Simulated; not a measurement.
# SbMn2F3P6, a composed functional: a self-consistent calculation at fixed positions

Program: an electronic-structure code (development build), plane waves with its own PAW datasets. The cell is a known structure type with other elements put in, then strained and with its atoms displaced. It was generated, and needn't be a real material.

## Input

Lengths are in Å, energies in eV and positions fractional. Keys for the starting density, mixing and convergence are left out.

```yaml
crystal:
  lattice:
    - [2.880173, 5.00218, 0.015614]
    - [2.891006, -5.00845, -0.02534]
    - [1.962676, -0.025442, -5.65636]
  atoms:
    - { symbol: Sb, position: [0.008275, 0.007618, 0.9938] }
    - { symbol: Mn, position: [0.669577, 0.331187, 0.999333] }
    - { symbol: Mn, position: [0.331756, 0.665716, 4.7e-05] }
    - { symbol: F, position: [0.490576, 0.494836, 0.512776] }
    - { symbol: F, position: [0.833495, 0.170574, 0.498739] }
    - { symbol: F, position: [0.169016, 0.834855, 0.499555] }
    - { symbol: P, position: [0.626216, 0.941457, 0.214718] }
    - { symbol: P, position: [0.057286, 0.374112, 0.786454] }
    - { symbol: P, position: [0.362772, 0.054046, 0.77796] }
    - { symbol: P, position: [0.946825, 0.626689, 0.206721] }
    - { symbol: P, position: [0.759918, 0.74763, 0.80412] }
    - { symbol: P, position: [0.235677, 0.24276, 0.192267] }
kpoints:
  mp_grid: { grid: [4, 4, 3], shift: [0.0, 0.5, 0.5] }
magnetization:
  spin_polarized: false
scf:
  occupations: { method: fermi_dirac }
  lower_state_search: "off"
hamiltonian:
  pseudopotentials: { kind: paw }
  xc: { exchange: slater, correlation: lyp }
basis:
  ecutwfc: 420
```

## Result

- Free energy: -20515.3519 eV per cell, -1709.6127 eV per atom (its zero depends on the PAW datasets)
- Energy extrapolated to zero smearing: -20515.1986 eV per cell
- Valence electrons: 96
- k-points at the start of the run: 24
- Spin: not polarised

Electrons near each atom are the smooth valence density's integral over a sphere (radii in Å: Sb 1.40, Mn 1.40, F 0.96, P 1.39). The spheres may overlap, only waves up to 11 Å⁻¹ are summed, and the values aren't ionic charges.

| Atom | Electrons |
|---|---|
| Sb 1 | 15.08 |
| Mn 2 | 15.20 |
| Mn 3 | 15.20 |
| F 4 | 6.55 |
| F 5 | 6.56 |
| F 6 | 6.56 |
| P 7 | 4.69 |
| P 8 | 4.82 |
| P 9 | 4.79 |
| P 10 | 4.76 |
| P 11 | 4.86 |
| P 12 | 4.98 |

Long-wave Fourier components of the smooth valence density, as its integral over the cell times exp(-iG·r), in electrons:

| h k l | d, Å | Re | Im |
|---|---|---|---|
| 0 0 1 | 5.653 | 25.6 | 1.08 |
| 1 -1 0 | 5.005 | -0.17 | 0.12 |
| 1 0 0 | 4.787 | 1.40 | -1.20 |
| 0 1 0 | 4.785 | 0.55 | -0.91 |
| 0 1 1 | 4.332 | -0.33 | -0.52 |
| 1 0 1 | 4.310 | 0.62 | -0.16 |
| 1 -1 -1 | 3.763 | -1.19 | -1.02 |
| 1 -1 1 | 3.732 | -0.26 | 1.01 |
| 1 0 -1 | 3.227 | -1.03 | 0.00 |
| 0 1 -1 | 3.217 | -1.63 | 0.00 |
| 1 1 1 | 2.849 | 12.8 | -0.24 |
| 2 -1 0 | 2.846 | 11.6 | -1.39 |
| 1 -2 0 | 2.845 | 11.4 | -0.32 |
| 0 0 2 | 2.826 | 36.6 | -0.25 |

This state isn't known to be the ground state.
